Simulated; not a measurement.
# BiKO2, r2SCAN: a self-consistent calculation at fixed positions

Program: an electronic-structure code (development build), plane waves with its own PAW datasets. The cell is a known structure type with other elements put in, then strained and with its atoms displaced. It was generated, and needn't be a real material.

## Input

Lengths are in Å, energies in eV and positions fractional. Keys for the starting density, mixing and convergence are left out.

```yaml
crystal:
  lattice:
    - [3.963817, 0.025272, -0.018743]
    - [-1.960023, 3.379909, 0.003628]
    - [-2.008352, 1.106272, 7.02522]
  atoms:
    - { symbol: Bi, position: [0.51294, 0.507657, 0.5017] }
    - { symbol: K, position: [0.01455, 0.020189, 0.000435] }
    - { symbol: O, position: [0.25222, 0.784663, 0.714492] }
    - { symbol: O, position: [0.758495, 0.27166, 0.284885] }
kpoints:
  mp_grid: { grid: [5, 5, 3], shift: [0.0, 0.0, 0.0] }
magnetization:
  spin_polarized: false
scf:
  occupations: { method: fermi_dirac }
  lower_state_search: "off"
hamiltonian:
  pseudopotentials: { kind: paw }
  xc: r2scan
basis:
  ecutwfc: 500
```

## Result

- Free energy: -15089.3090 eV per cell, -3772.3272 eV per atom (its zero depends on the PAW datasets)
- Energy extrapolated to zero smearing: -15089.3088 eV per cell
- Valence electrons: 36
- k-points at the start of the run: 38
- Spin: not polarised

Electrons near each atom are the smooth valence density's integral over a sphere (radii in Å: Bi 1.40, K 1.40, O 0.95). The spheres may overlap, only waves up to 11 Å⁻¹ are summed, and the values aren't ionic charges.

| Atom | Electrons |
|---|---|
| Bi 1 | 12.35 |
| K 2 | 7.81 |
| O 3 | 5.44 |
| O 4 | 5.44 |

Long-wave Fourier components of the smooth valence density, as the integral over the cell of the density times exp(-iG·r), in electrons:

| h k l | d, Å | Re | Im |
|---|---|---|---|
| 0 0 1 | 7.018 | -7.65 | 0.11 |
| 0 0 2 | 3.509 | 5.67 | -0.26 |
| 1 0 0 | 3.391 | -2.94 | 0.18 |
| 1 -1 -1 | 3.363 | -1.55 | 0.60 |
| 0 1 0 | 3.351 | -2.73 | -0.34 |
| 1 0 -1 | 3.281 | 4.49 | -0.75 |
| 1 -1 0 | 3.232 | 4.36 | -1.44 |
| 0 1 1 | 3.226 | 4.48 | 0.44 |
| 1 0 1 | 2.867 | 20.8 | -1.41 |
| 1 -1 -2 | 2.866 | 20.4 | 1.27 |
| 0 1 -1 | 2.856 | 20.6 | -2.40 |
| 1 0 -2 | 2.678 | 0.98 | -0.10 |
| 1 -1 1 | 2.638 | -0.11 | 0.77 |
| 0 1 2 | 2.637 | 0.76 | -0.66 |

This state isn't known to be the ground state.
